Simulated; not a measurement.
# Si24Nb12, r2SCAN: a self-consistent calculation at fixed positions

Program: an electronic-structure code (development build), plane waves with its own PAW datasets. The cell is strained, with displaced atoms. It was generated, and needn't be a real material.

## Input

Lengths are in Å, energies in eV and positions fractional. Keys for the starting density, mixing and convergence are left out.

```yaml
crystal:
  lattice:
    - [9.519273, 0.050677, -0.081719]
    - [-4.715749, 8.144088, 0.230265]
    - [-0.056158, 0.150298, 6.313364]
  atoms:
    - { symbol: Si, position: [0.088632, 0.169447, 0.003601] }
    - { symbol: Si, position: [0.083073, 0.679085, 0.950371] }
    - { symbol: Si, position: [0.567887, 0.166228, 0.980805] }
    - { symbol: Si, position: [0.584552, 0.662346, 0.001804] }
    - { symbol: Si, position: [0.417986, 0.072745, 0.674719] }
    - { symbol: Si, position: [0.401527, 0.563403, 0.702856] }
    - { symbol: Si, position: [0.921799, 0.073897, 0.663038] }
    - { symbol: Si, position: [0.922334, 0.592701, 0.650862] }
    - { symbol: Si, position: [0.345553, 0.422594, 0.349482] }
    - { symbol: Si, position: [0.33163, 0.915215, 0.342985] }
    - { symbol: Si, position: [0.844819, 0.41458, 0.337726] }
    - { symbol: Si, position: [0.856772, 0.942718, 0.327826] }
    - { symbol: Si, position: [0.424034, 0.320283, 0.003614] }
    - { symbol: Si, position: [0.395273, 0.829746, 0.003996] }
    - { symbol: Si, position: [0.902346, 0.328141, 0.999146] }
    - { symbol: Si, position: [0.912661, 0.833597, 0.011708] }
    - { symbol: Si, position: [0.065037, 0.398932, 0.679482] }
    - { symbol: Si, position: [0.091955, 0.938268, 0.6649] }
    - { symbol: Si, position: [0.581618, 0.429227, 0.652926] }
    - { symbol: Si, position: [0.559672, 0.913499, 0.635969] }
    - { symbol: Si, position: [0.14922, 0.066683, 0.338544] }
    - { symbol: Si, position: [0.157047, 0.569356, 0.31997] }
    - { symbol: Si, position: [0.678832, 0.088182, 0.295932] }
    - { symbol: Si, position: [0.672813, 0.590607, 0.322534] }
    - { symbol: Nb, position: [0.222003, 0.999898, 0.98464] }
    - { symbol: Nb, position: [0.245416, 0.501129, 0.021239] }
    - { symbol: Nb, position: [0.745829, 0.964736, 0.999689] }
    - { symbol: Nb, position: [0.760018, 0.519621, 0.956141] }
    - { symbol: Nb, position: [0.252749, 0.251652, 0.662879] }
    - { symbol: Nb, position: [0.241115, 0.737761, 0.632561] }
    - { symbol: Nb, position: [0.769661, 0.283092, 0.649885] }
    - { symbol: Nb, position: [0.756761, 0.756936, 0.65158] }
    - { symbol: Nb, position: [0.985682, 0.222284, 0.348095] }
    - { symbol: Nb, position: [0.01635, 0.759875, 0.358861] }
    - { symbol: Nb, position: [0.49228, 0.247151, 0.338629] }
    - { symbol: Nb, position: [0.491549, 0.748024, 0.345087] }
kpoints:
  mp_grid: { grid: [2, 3, 3], shift: [0.5, 0.0, 0.5] }
magnetization:
  spin_polarized: false
scf:
  occupations: { method: fermi_dirac }
  lower_state_search: "off"
hamiltonian:
  pseudopotentials: { kind: paw }
  xc: r2scan
basis:
  ecutwfc: 500
```

## Result

- Free energy: -70107.2159 eV per cell, -1947.4227 eV per atom (its zero depends on the PAW datasets)
- Energy extrapolated to zero smearing: -70107.0365 eV per cell
- Valence electrons: 252
- k-points at the start of the run: 9
- Spin: not polarised

Electrons near each atom are the smooth valence density's integral over a sphere (radii in Å: Si 1.40, Nb 1.40). The spheres may overlap, only waves up to 11 Å⁻¹ are summed, and the values aren't ionic charges.

| Atom | Electrons |
|---|---|
| Si 1 | 3.87 |
| Si 2 | 3.85 |
| Si 3 | 3.73 |
| Si 4 | 3.92 |
| Si 5 | 3.90 |
| Si 6 | 3.87 |
| Si 7 | 4.08 |
| Si 8 | 4.40 |
| Si 9 | 3.87 |
| Si 10 | 4.00 |
| Si 11 | 3.98 |
| Si 12 | 4.32 |
| Si 13 | 3.85 |
| Si 14 | 3.64 |
| Si 15 | 3.73 |
| Si 16 | 4.00 |
| Si 17 | 3.85 |
| Si 18 | 4.23 |
| Si 19 | 3.94 |
| Si 20 | 3.77 |
| Si 21 | 4.11 |
| Si 22 | 3.92 |
| Si 23 | 3.75 |
| Si 24 | 3.75 |
| Nb 25 | 12.00 |
| Nb 26 | 11.88 |
| Nb 27 | 11.87 |
| Nb 28 | 11.86 |
| Nb 29 | 11.92 |
| Nb 30 | 12.02 |
| Nb 31 | 11.95 |
| Nb 32 | 11.77 |
| Nb 33 | 12.08 |
| Nb 34 | 11.97 |
| Nb 35 | 11.77 |
| Nb 36 | 11.77 |

Long-wave Fourier components of the smooth valence density, as its integral over the cell times exp(-iG·r), in electrons:

| h k l | d, Å | Re | Im |
|---|---|---|---|
| 1 0 0 | 8.263 | 6.43 | -2.09 |
| 1 -1 0 | 8.182 | 5.47 | -1.94 |
| 0 1 0 | 8.162 | 0.68 | 3.90 |
| 0 0 1 | 6.307 | -7.71 | 2.52 |
| 0 1 1 | 5.109 | 0.14 | -4.28 |
| 1 -1 -1 | 5.092 | -1.55 | -0.04 |
| 1 0 1 | 5.034 | -3.64 | 3.51 |
| 1 0 -1 | 4.994 | 1.67 | -1.53 |
| 1 -1 1 | 4.904 | 11.9 | 1.49 |
| 0 1 -1 | 4.881 | 0.24 | 5.89 |
| 2 -1 0 | 4.759 | -0.81 | 0.12 |
| 1 1 0 | 4.747 | 2.49 | -1.54 |
| 1 -2 0 | 4.701 | 8.09 | 1.87 |
| 2 0 0 | 4.131 | -26.1 | 2.50 |

This state isn't known to be the ground state.
